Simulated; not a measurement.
# MgAlSb5, PBE with spin-orbit coupling: a self-consistent calculation at fixed positions

Program: an electronic-structure code (development build), plane waves with its own PAW datasets. The cell is a known structure type with other elements put in, at an estimated volume, with no exact symmetry. It was generated, and needn't be a real material.

## Input

Lengths are in Å, energies in eV and positions fractional. Keys for the starting density, mixing and convergence are left out.

```yaml
crystal:
  lattice:
    - [0.09648157, -0.00586694, 4.47070627]
    - [4.72283918, -3.94264177, 2.33938218]
    - [4.43712437, 3.71802048, -2.14146315]
  atoms:
    - { symbol: Mg, position: [0.982514, 0.033726, 0.960513] }
    - { symbol: Al, position: [0.977896, 0.512131, 0.511432] }
    - { symbol: Sb, position: [0.050146, 0.718347, 0.748887] }
    - { symbol: Sb, position: [0.973899, 0.257972, 0.241855] }
    - { symbol: Sb, position: [0.443881, 0.495431, 0.460834] }
    - { symbol: Sb, position: [0.749923, 0.787431, 0.252672] }
    - { symbol: Sb, position: [0.166837, 0.229603, 0.753571] }
kpoints:
  mp_grid: { grid: [5, 3, 3], shift: [0.5, 0.5, 0.0] }
magnetization:
  noncollinear: true
  spin_orbit: true
scf:
  occupations: { method: fermi_dirac }
hamiltonian:
  pseudopotentials: { kind: paw_fr }
  xc: pbe
basis:
  ecutwfc: 420
```

## Result

- Free energy: -34879.6091 eV per cell, -4982.8013 eV per atom (its zero depends on the PAW datasets)
- Energy extrapolated to zero smearing: -34879.5408 eV per cell
- Valence electrons: 88
- k-points at the start of the run: 23
- Spin: spinor wavefunctions, with every site's spin moment under 0.01 μB

Electrons near each atom are the smooth valence density's integral over a sphere (radii in Å: Mg 1.40, Al 1.40, Sb 1.40). The spheres may overlap, only waves up to 11 Å⁻¹ are summed, and the values aren't ionic charges.

| Atom | Electrons |
|---|---|
| Mg 1 | 9.69 |
| Al 2 | 5.01 |
| Sb 3 | 13.55 |
| Sb 4 | 13.37 |
| Sb 5 | 13.60 |
| Sb 6 | 13.49 |
| Sb 7 | 13.62 |

Long-wave Fourier components of the smooth valence density, as its integral over the cell times exp(-iG·r), in electrons:

| h k l | d, Å | Re | Im |
|---|---|---|---|
| 0 1 0 | 6.014 | -4.72 | -2.59 |
| 0 0 1 | 5.730 | -5.06 | -0.72 |
| 0 1 1 | 4.573 | 20.9 | -0.88 |
| 1 1 0 | 4.084 | -0.09 | -0.97 |
| 1 0 -1 | 3.948 | -7.33 | -5.51 |
| 1 1 -1 | 3.859 | 10.4 | -6.70 |
| 1 0 0 | 3.856 | 25.0 | -2.81 |
| 0 1 -1 | 3.824 | 18.7 | -4.14 |
| 1 2 0 | 3.044 | -29.1 | -8.79 |
| 0 2 0 | 3.007 | -17.6 | -3.35 |
| 1 1 1 | 2.966 | -9.48 | -3.33 |
| 1 -1 -1 | 2.930 | -15.8 | 3.37 |
| 0 2 1 | 2.881 | 7.80 | -3.78 |
| 0 0 2 | 2.865 | -20.0 | 6.95 |

This state isn't known to be the ground state.
